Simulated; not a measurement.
# Si2Cr, a composed functional: a self-consistent calculation at fixed positions

Program: an electronic-structure code (development build), plane waves with its own PAW datasets. The cell is a known structure type with other elements put in, at an estimated volume. It was generated, and needn't be a real material.

## Input

Lengths are in Å, energies in eV and positions fractional. Keys for the starting density, mixing and convergence are left out.

```yaml
crystal:
  lattice:
    - [0.0, 3.117399, 0.0]
    - [3.117399, 0.0, 0.0]
    - [1.5587, 1.5587, -3.797518]
  atoms:
    - { symbol: Si, position: [0.3347, 0.3347, 0.3306] }
    - { symbol: Si, position: [0.6653, 0.6653, 0.6694] }
    - { symbol: Cr, position: [0.0, 0.0, 0.0], spin: 3.0 }
kpoints:
  mp_grid: { grid: [4, 4, 3], shift: [0, 0, 0] }
magnetization:
  spin_polarized: true
scf:
  occupations: { method: cold, width: 0.1582 }
hamiltonian:
  pseudopotentials: { kind: paw }
  xc:
    exchange: pbe
    correlation: pbe
    exx: { coeff: 0.215, omega: 0.163 }
basis:
  ecutwfc: 420
```

## Result

The hybrid ran on the mesh above. Its free energy and density were then corrected to a 6×6×5 mesh, by adding the change that a PBE run showed between the two meshes.

- Free energy: -4649.5966 eV per cell, -1549.8655 eV per atom (its zero depends on the PAW datasets)
- Valence electrons: 22
- k-points at the start of the run: 17
- Spin: collinear, with every site's spin moment under 0.01 μB

Electrons near each atom are the smooth valence density's integral over a sphere (radii in Å: Si 1.40, Cr 1.40). The spheres may overlap, only waves up to 11 Å⁻¹ are summed, and the values aren't ionic charges.

| Atom | Electrons |
|---|---|
| Si 1 | 3.81 |
| Si 2 | 3.81 |
| Cr 3 | 13.92 |

Long-wave Fourier components of the smooth valence density, as the integral over the cell of the density times exp(-iG·r), in electrons:

| h k l | d, Å | Re | Im |
|---|---|---|---|
| 0 0 1 | 3.797 | 9.04 | 0.00 |
| 0 1 0 | 2.884 | 8.23 | 0.00 |
| 0 1 1 | 2.884 | 8.23 | 0.00 |
| 1 0 0 | 2.884 | 8.23 | 0.00 |
| 1 0 1 | 2.884 | 8.23 | 0.00 |
| 1 1 1 | 2.204 | 7.68 | 0.00 |
| 1 -1 0 | 2.204 | 7.69 | 0.00 |
| 0 1 2 | 1.965 | 6.28 | 0.00 |
| 1 0 2 | 1.965 | 6.28 | 0.00 |
| 0 1 -1 | 1.965 | 6.27 | 0.00 |
| 1 0 -1 | 1.965 | 6.27 | 0.00 |
| 1 1 0 | 1.906 | 6.20 | 0.00 |
| 1 1 2 | 1.906 | 6.20 | 0.00 |
| 1 -1 1 | 1.906 | 6.20 | 0.00 |

This state isn't known to be the ground state.
